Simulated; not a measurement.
# SCH4O, revPBE0: a self-consistent calculation at fixed positions

Program: an electronic-structure code (development build), plane waves with its own PAW datasets. The system is an isolated atom, molecule or cluster in a periodic box.

## Input

Lengths are in Å, energies in eV and positions fractional. Keys for the starting density, mixing and convergence are left out.

```yaml
crystal:
  lattice:
    - [11.060572, 0.0, 0.0]
    - [0.0, 11.836084, 0.0]
    - [0.0, 0.0, 11.28209]
  atoms:
    - { symbol: S, position: [0.532995256, 0.488525207, 0.53980957] }
    - { symbol: C, position: [0.447411169, 0.411577419, 0.448993531] }
    - { symbol: H, position: [0.422864662, 0.467128146, 0.365106952] }
    - { symbol: H, position: [0.505894804, 0.348017927, 0.417859344] }
    - { symbol: H, position: [0.372419207, 0.377743765, 0.495619866] }
    - { symbol: O, position: [0.622602092, 0.564501001, 0.634893048] }
    - { symbol: H, position: [0.627580793, 0.651982073, 0.614527904] }
kpoints:
  mp_grid: { grid: [1, 1, 1], shift: [0, 0, 0] }
magnetization:
  spin_polarized: false
scf:
  occupations: { method: fermi_dirac, width: 0.0339 }
hamiltonian:
  pseudopotentials: { kind: paw }
  xc: revpbe0
basis:
  ecutwfc: 420
```

## Result

- Free energy: -1782.7638 eV per cell, -254.6805 eV per atom (its zero depends on the PAW datasets)
- Valence electrons: 20
- k-points at the start of the run: 1
- Spin: not polarised

Electrons near each atom are the smooth valence density's integral over a sphere (radii in Å: S 1.32, C 1.06, H 0.66, O 0.95). The spheres may overlap, only waves up to 11 Å⁻¹ are summed, and the values aren't ionic charges.

| Atom | Electrons |
|---|---|
| S 1 | 5.99 |
| C 2 | 4.72 |
| H 3 | 0.78 |
| H 4 | 0.90 |
| H 5 | 0.89 |
| O 6 | 5.74 |
| H 7 | 0.85 |

Long-wave Fourier components of the smooth valence density, as its integral over the cell times exp(-iG·r), in electrons:

| h k l | d, Å | Re | Im |
|---|---|---|---|
| 0 1 0 | 11.836 | -17.2 | -1.02 |
| 0 0 1 | 11.282 | -16.1 | 4.06 |
| 1 0 0 | 11.061 | -16.5 | 3.67 |
| 0 1 1 | 8.166 | 10.6 | -2.12 |
| 0 1 -1 | 8.166 | 17.0 | 5.38 |
| 1 1 0 | 8.081 | 11.0 | -1.90 |
| 1 -1 0 | 8.081 | 17.3 | -4.85 |
| 1 0 1 | 7.898 | 8.96 | -4.78 |
| 1 0 -1 | 7.898 | 18.0 | 0.48 |
| 1 1 1 | 6.570 | -2.89 | 1.60 |
| 1 1 -1 | 6.570 | -15.6 | -1.10 |
| 1 -1 1 | 6.570 | -12.4 | 7.51 |
| 1 -1 -1 | 6.570 | -15.5 | 0.20 |
| 0 2 0 | 5.918 | 10.5 | 1.03 |

A later search on this cell and these settings reached a state 44 meV per atom lower, so the state above isn't the ground state.
